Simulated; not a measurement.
# Os4Te8, BLYP: a self-consistent calculation at fixed positions

Program: an electronic-structure code (development build), plane waves with its own PAW datasets. The cell is strained, with displaced atoms. It was generated, and needn't be a real material.

## Input

Lengths are in Å, energies in eV and positions fractional. Keys for the starting density, mixing and convergence are left out.

```yaml
crystal:
  lattice:
    - [6.530374, 0.06096, 0.039723]
    - [0.06096, 6.104744, -0.01009]
    - [0.039723, -0.01009, 6.324006]
  atoms:
    - { symbol: Os, position: [0.000948, 0.003378, 0.012977] }
    - { symbol: Os, position: [0.494128, 0.986482, 0.514398] }
    - { symbol: Os, position: [0.485836, 0.490244, 0.986075] }
    - { symbol: Os, position: [0.988253, 0.495159, 0.51692] }
    - { symbol: Te, position: [0.369784, 0.38534, 0.393582] }
    - { symbol: Te, position: [0.116518, 0.605516, 0.902268] }
    - { symbol: Te, position: [0.898945, 0.099361, 0.591062] }
    - { symbol: Te, position: [0.633331, 0.883626, 0.113635] }
    - { symbol: Te, position: [0.619155, 0.636184, 0.607178] }
    - { symbol: Te, position: [0.881304, 0.36418, 0.109304] }
    - { symbol: Te, position: [0.119162, 0.88884, 0.390766] }
    - { symbol: Te, position: [0.365749, 0.092827, 0.89444] }
kpoints:
  mp_grid: { grid: [3, 3, 3], shift: [0.5, 0.0, 0.5] }
magnetization:
  spin_polarized: false
scf:
  occupations: { method: fermi_dirac, width: 0.0577 }
  lower_state_search: "off"
hamiltonian:
  pseudopotentials: { kind: paw }
  xc: blyp
basis:
  ecutwfc: 420
```

## Result

- Free energy: -101607.5631 eV per cell, -8467.2969 eV per atom (its zero depends on the PAW datasets)
- Energy extrapolated to zero smearing: -101607.5631 eV per cell
- Valence electrons: 192
- k-points at the start of the run: 14
- Spin: not polarised

Electrons near each atom are the smooth valence density's integral over a sphere (radii in Å: Os 1.40, Te 1.40). The spheres may overlap, only waves up to 11 Å⁻¹ are summed, and the values aren't ionic charges.

| Atom | Electrons |
|---|---|
| Os 1 | 15.30 |
| Os 2 | 15.21 |
| Os 3 | 14.99 |
| Os 4 | 15.08 |
| Te 5 | 14.36 |
| Te 6 | 14.49 |
| Te 7 | 14.60 |
| Te 8 | 14.39 |
| Te 9 | 14.56 |
| Te 10 | 14.52 |
| Te 11 | 14.63 |
| Te 12 | 14.46 |

Long-wave Fourier components of the smooth valence density, as its integral over the cell times exp(-iG·r), in electrons:

| h k l | d, Å | Re | Im |
|---|---|---|---|
| 1 0 0 | 6.529 | 3.68 | -2.64 |
| 0 0 1 | 6.324 | -0.60 | 0.30 |
| 0 1 0 | 6.104 | 4.02 | 1.40 |
| 1 0 1 | 4.571 | 1.93 | -4.16 |
| 1 0 -1 | 4.514 | -1.37 | 1.37 |
| 1 1 0 | 4.503 | -1.33 | -3.79 |
| 1 -1 0 | 4.416 | 3.44 | 4.86 |
| 0 1 -1 | 4.399 | 1.39 | -0.47 |
| 0 1 1 | 4.384 | -3.76 | -4.99 |
| 1 1 1 | 3.678 | 10.5 | -1.08 |
| 1 1 -1 | 3.657 | 5.27 | 7.27 |
| 1 -1 1 | 3.639 | 5.64 | -1.87 |
| 1 -1 -1 | 3.602 | 2.49 | 1.04 |
| 2 0 0 | 3.264 | 43.1 | 3.51 |

This state isn't known to be the ground state.
